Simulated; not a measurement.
# Ni4Dy4Sn4, a composed functional: a self-consistent calculation at fixed positions

Program: an electronic-structure code (development build), plane waves with its own PAW datasets. The cell is a slab in vacuum. It was generated, and needn't be a real material.

## Input

Lengths are in Å, energies in eV and positions fractional. Keys for the starting density, mixing and convergence are left out.

```yaml
crystal:
  lattice:
    - [4.449643, 0.0, 0.0]
    - [-0.134743, 7.574471, 0.0]
    - [0.0, 0.0, 22.73234917]
  atoms:
    - { symbol: Ni, position: [0.248659, 0.07283, 0.37864223] }
    - { symbol: Ni, position: [0.763797, 0.598896, 0.4106824] }
    - { symbol: Ni, position: [0.254365, 0.402174, 0.53813305] }
    - { symbol: Ni, position: [0.769679, 0.909353, 0.56508762] }
    - { symbol: Dy, position: [0.274226, 0.698993, 0.6237918] }
    - { symbol: Dy, position: [0.77929, 0.204118, 0.46918094] }
    - { symbol: Dy, position: [0.286578, 0.799406, 0.46798814] }
    - { symbol: Dy, position: [0.764669, 0.285417, 0.62608352] }
    - { symbol: Sn, position: [0.251506, 0.4, 0.41161369] }
    - { symbol: Sn, position: [0.769987, 0.913659, 0.37391648] }
    - { symbol: Sn, position: [0.277622, 0.082127, 0.56526643] }
    - { symbol: Sn, position: [0.755166, 0.586342, 0.53208636] }
kpoints:
  mp_grid: { grid: [4, 3, 1], shift: [0.5, 0.5, 0.0] }
magnetization:
  spin_polarized: false
scf:
  occupations: { method: fermi_dirac, width: 0.1116 }
  lower_state_search: "off"
hamiltonian:
  pseudopotentials: { kind: paw }
  xc: { exchange: { pbe: 0.36, slater: 0.64 }, correlation: pbe }
efield:
  axis: 3
  dipole_correction: true
basis:
  ecutwfc: 420
```

## Result

- Free energy: -88356.3014 eV per cell, -7363.0251 eV per atom (its zero depends on the PAW datasets)
- Energy extrapolated to zero smearing: -88354.4058 eV per cell
- Valence electrons: 208
- k-points at the start of the run: 6
- Spin: not polarised

Electrons near each atom are the smooth valence density's integral over a sphere (radii in Å: Ni 1.38, Dy 1.40, Sn 1.40). The spheres may overlap, only waves up to 11 Å⁻¹ are summed, and the values aren't ionic charges.

| Atom | Electrons |
|---|---|
| Ni 1 | 17.52 |
| Ni 2 | 17.50 |
| Ni 3 | 17.66 |
| Ni 4 | 17.62 |
| Dy 5 | 17.87 |
| Dy 6 | 17.96 |
| Dy 7 | 17.91 |
| Dy 8 | 17.90 |
| Sn 9 | 12.33 |
| Sn 10 | 12.37 |
| Sn 11 | 12.55 |
| Sn 12 | 12.50 |

Long-wave Fourier components of the smooth valence density, as its integral over the cell times exp(-iG·r), in electrons:

| h k l | d, Å | Re | Im |
|---|---|---|---|
| 0 0 1 | 22.732 | -176 | 0.76 |
| 0 0 2 | 11.366 | 98.9 | -0.82 |
| 0 0 3 | 7.577 | -14.5 | 0.97 |
| 0 1 0 | 7.574 | 3.64 | 0.56 |
| 0 1 1 | 7.186 | 0.27 | -10.2 |
| 0 1 -1 | 7.186 | -2.25 | 9.24 |
| 0 1 2 | 6.303 | -6.74 | 10.2 |
| 0 1 -2 | 6.303 | -3.30 | -9.85 |
| 0 0 4 | 5.683 | -40.1 | -2.86 |
| 0 1 3 | 5.357 | 11.4 | 1.22 |
| 0 1 -3 | 5.357 | 8.63 | -0.02 |
| 0 0 5 | 4.546 | 50.8 | 7.22 |
| 0 1 4 | 4.546 | -11.3 | -16.5 |
| 0 1 -4 | 4.546 | -9.34 | 12.4 |

This state isn't known to be the ground state.
